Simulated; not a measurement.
# O8Se4, a composed functional: a self-consistent calculation at fixed positions

Program: an electronic-structure code (development build), plane waves with its own PAW datasets. The cell is strained, with displaced atoms. It was generated, and needn't be a real material.

## Input

Lengths are in Å, energies in eV and positions fractional. Keys for the starting density, mixing and convergence are left out.

```yaml
crystal:
  lattice:
    - [5.144578, -0.024325, 0.003638]
    - [-0.021439, 4.518607, 0.004444]
    - [0.005401, 0.007487, 7.520274]
  atoms:
    - { symbol: O, position: [0.263742, 0.165186, 0.848234] }
    - { symbol: O, position: [0.743187, 0.85561, 0.356772] }
    - { symbol: O, position: [0.784022, 0.17329, 0.849754] }
    - { symbol: O, position: [0.233377, 0.865996, 0.338788] }
    - { symbol: O, position: [0.535861, 0.630348, 0.94658] }
    - { symbol: O, position: [0.498546, 0.391724, 0.439897] }
    - { symbol: O, position: [0.984166, 0.721755, 0.6806] }
    - { symbol: O, position: [0.997331, 0.289464, 0.169798] }
    - { symbol: Se, position: [0.500871, 0.269972, 0.000881] }
    - { symbol: Se, position: [0.48234, 0.739072, 0.49261] }
    - { symbol: Se, position: [0.017624, 0.117878, 0.378279] }
    - { symbol: Se, position: [0.992504, 0.90393, 0.864479] }
kpoints:
  mp_grid: { grid: [4, 4, 3], shift: [0.5, 0.0, 0.0] }
magnetization:
  spin_polarized: false
scf:
  occupations: { method: fermi_dirac }
  lower_state_search: "off"
hamiltonian:
  pseudopotentials: { kind: paw }
  xc: { exchange: b88, correlation: none }
basis:
  ecutwfc: 420
```

## Result

- Free energy: -26213.3119 eV per cell, -2184.4427 eV per atom (its zero depends on the PAW datasets)
- Energy extrapolated to zero smearing: -26213.3119 eV per cell
- Valence electrons: 112
- k-points at the start of the run: 24
- Spin: not polarised

Electrons near each atom are the smooth valence density's integral over a sphere (radii in Å: O 0.95, Se 1.40). The spheres may overlap, only waves up to 11 Å⁻¹ are summed, and the values aren't ionic charges.

| Atom | Electrons |
|---|---|
| O 1 | 5.81 |
| O 2 | 5.78 |
| O 3 | 5.88 |
| O 4 | 5.93 |
| O 5 | 5.69 |
| O 6 | 5.77 |
| O 7 | 5.79 |
| O 8 | 5.62 |
| Se 9 | 16.07 |
| Se 10 | 16.44 |
| Se 11 | 16.44 |
| Se 12 | 16.98 |

Long-wave Fourier components of the smooth valence density, as its integral over the cell times exp(-iG·r), in electrons:

| h k l | d, Å | Re | Im |
|---|---|---|---|
| 0 0 1 | 7.520 | -0.32 | 0.05 |
| 1 0 0 | 5.144 | 1.22 | -0.48 |
| 0 1 0 | 4.518 | 19.3 | -1.78 |
| 1 0 1 | 4.249 | -2.59 | 5.34 |
| 1 0 -1 | 4.243 | 2.23 | 1.23 |
| 0 1 1 | 3.877 | -9.40 | -20.4 |
| 0 1 -1 | 3.870 | 6.94 | -21.6 |
| 0 0 2 | 3.760 | 17.9 | 41.6 |
| 1 -1 0 | 3.411 | 26.3 | 0.11 |
| 1 1 0 | 3.379 | 23.8 | -3.48 |
| 1 -1 -1 | 3.107 | -13.5 | -22.4 |
| 1 -1 1 | 3.106 | 15.3 | -19.2 |
| 1 1 1 | 3.085 | -16.4 | 21.2 |
| 1 1 -1 | 3.079 | 15.4 | 19.8 |

This state isn't known to be the ground state.
